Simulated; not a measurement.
# CdNi3N, r2SCANh: a self-consistent calculation at fixed positions

Program: an electronic-structure code (development build), plane waves with its own PAW datasets. The cell is strained, with displaced atoms. It was generated, and needn't be a real material.

## Input

Lengths are in Å, energies in eV and positions fractional. Keys for the starting density, mixing and convergence are left out.

```yaml
crystal:
  lattice:
    - [3.855515, 0.006011, 0.015961]
    - [0.006011, 3.884763, 0.00526]
    - [0.015961, 0.00526, 3.71653]
  atoms:
    - { symbol: Cd, position: [0.98545, 0.030654, 0.004605], spin: 0.0 }
    - { symbol: Ni, position: [0.982816, 0.503506, 0.571726], spin: 2.0 }
    - { symbol: Ni, position: [0.536189, 0.942407, 0.510952], spin: -2.0 }
    - { symbol: Ni, position: [0.545059, 0.503162, 0.964366], spin: 2.0 }
    - { symbol: "N", position: [0.52653, 0.522153, 0.505507], spin: 0.0 }
kpoints:
  mp_grid: { grid: [5, 5, 5], shift: [0, 0, 0] }
magnetization:
  spin_polarized: true
scf:
  occupations: { method: gaussian, width: 0.1062 }
hamiltonian:
  pseudopotentials: { kind: paw }
  xc: r2scanh
basis:
  ecutwfc: 500
```

## Result

- Free energy: -26183.6430 eV per cell, -5236.7286 eV per atom (its zero depends on the PAW datasets)
- Energy extrapolated to zero smearing: -26183.6418 eV per cell
- Valence electrons: 79
- k-points at the start of the run: 63
- Spin: collinear
- Total spin moment of the cell: about 0.0 μB

Electrons near each atom are the smooth valence density's integral over a sphere (radii in Å: Cd 1.40, Ni 1.38, N 1.02). The spheres may overlap, only waves up to 11 Å⁻¹ are summed, and the values aren't ionic charges. The spin moments are the program's own, from other spheres that don't overlap.

| Atom | Electrons | Spin moment, μB |
|---|---|---|
| Cd 1 | 19.05 | 0.00 |
| Ni 2 | 18.44 | 0.00 |
| Ni 3 | 18.61 | 0.00 |
| Ni 4 | 18.66 | 0.02 |
| N 5 | 5.42 | 0.01 |

Long-wave Fourier components of the smooth valence density, as the integral over the cell of the density times exp(-iG·r), in electrons:

| h k l | d, Å | Re | Im |
|---|---|---|---|
| 0 1 0 | 3.885 | -4.69 | 3.57 |
| 1 0 0 | 3.855 | -2.52 | 11.3 |
| 0 0 1 | 3.716 | -2.28 | 10.6 |
| 1 1 0 | 2.741 | 1.95 | -9.01 |
| 1 -1 0 | 2.732 | 3.95 | 5.65 |
| 0 1 1 | 2.689 | 1.55 | -15.5 |
| 1 0 1 | 2.687 | 2.59 | 1.54 |
| 0 1 -1 | 2.682 | 2.70 | 0.72 |
| 1 0 -1 | 2.664 | 5.76 | -1.54 |
| 1 1 1 | 2.214 | 41.4 | -4.71 |
| 1 -1 1 | 2.206 | 38.7 | -8.24 |
| 1 1 -1 | 2.197 | 38.5 | 2.33 |
| 1 -1 -1 | 2.197 | 36.6 | -1.60 |
| 0 2 0 | 1.942 | 38.3 | 2.16 |

This state isn't known to be the ground state.
